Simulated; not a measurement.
# CdOs2Br2, PBE: a self-consistent calculation at fixed positions

Program: an electronic-structure code (development build), plane waves with its own PAW datasets. The cell is a known structure type with other elements put in, at an estimated volume. It was generated, and needn't be a real material.

## Input

Lengths are in Å, energies in eV and positions fractional. Keys for the starting density, mixing and convergence are left out.

```yaml
crystal:
  lattice:
    - [4.546104, 4.546104, 0.0]
    - [4.546104, -4.546104, 0.0]
    - [0.0, 0.0, -4.391909]
  atoms:
    - { symbol: Cd, position: [0.0, 0.0, 0.0], spin: 2.18, spin_axis: [0.31623, 0.31623, -0.89443] }
    - { symbol: Os, position: [0.25, 0.75, 0.0], spin: 2.18, spin_axis: [0.31623, 0.31623, -0.89443] }
    - { symbol: Os, position: [0.75, 0.25, 0.0], spin: 2.18, spin_axis: [0.31623, 0.31623, -0.89443] }
    - { symbol: Br, position: [0.233, 0.233, 0.5], spin: 2.18, spin_axis: [0.31623, 0.31623, -0.89443] }
    - { symbol: Br, position: [0.767, 0.767, 0.5], spin: 2.18, spin_axis: [0.31623, 0.31623, -0.89443] }
kpoints:
  mp_grid: { grid: [3, 3, 4], shift: [0.0, 0.0, 0.5] }
magnetization:
  noncollinear: true
  spin_orbit: false
scf:
  occupations: { method: fermi_dirac }
hamiltonian:
  pseudopotentials: { kind: paw }
  xc: pbe
basis:
  ecutwfc: 420
```

## Result

- Free energy: -36575.8480 eV per cell, -7315.1696 eV per atom (its zero depends on the PAW datasets)
- Valence electrons: 66
- Spin: spinor wavefunctions
- Total spin moment of the cell: about (2.5, 2.5, -7.1) μB

Electrons near each atom are the smooth valence density's integral over a sphere (radii in Å: Cd 1.40, Os 1.40, Br 1.40). The spheres may overlap, only waves up to 11 Å⁻¹ are summed, and the values aren't ionic charges. The spin moments are the program's own, under a smooth weight round each atom that overlaps its neighbours', so an atom can show some of a neighbour's spin and they needn't add up to the total.

| Atom | Electrons | Spin moment (x, y, z), μB |
|---|---|---|
| Cd 1 | 19.35 | 0.05, 0.05, -0.15 |
| Os 2 | 14.33 | 0.79, 0.79, -2.23 |
| Os 3 | 14.33 | 0.79, 0.79, -2.23 |
| Br 4 | 5.93 | 0.06, 0.06, -0.16 |
| Br 5 | 5.93 | 0.06, 0.06, -0.16 |

Long-wave Fourier components of the smooth valence density, as its integral over the cell times exp(-iG·r), in electrons:

| h k l | d, Å | Re | Im |
|---|---|---|---|
| 0 1 0 | 6.429 | 19.4 | 0.00 |
| 1 0 0 | 6.429 | 19.4 | 0.00 |
| 1 1 0 | 4.546 | 31.4 | 0.00 |
| 1 -1 0 | 4.546 | 1.96 | 0.00 |
| 0 0 1 | 4.392 | 30.7 | 0.00 |
| 0 1 1 | 3.627 | 14.3 | 0.00 |
| 0 1 -1 | 3.627 | 14.3 | 0.00 |
| 1 0 1 | 3.627 | 14.3 | 0.00 |
| 1 0 -1 | 3.627 | 14.3 | 0.00 |
| 0 2 0 | 3.215 | -11.4 | 0.00 |
| 2 0 0 | 3.215 | -11.4 | 0.00 |
| 1 1 1 | 3.159 | 39.1 | 0.00 |
| 1 1 -1 | 3.159 | 39.1 | 0.00 |
| 1 -1 1 | 3.159 | -11.2 | 0.00 |

This state isn't known to be the ground state.
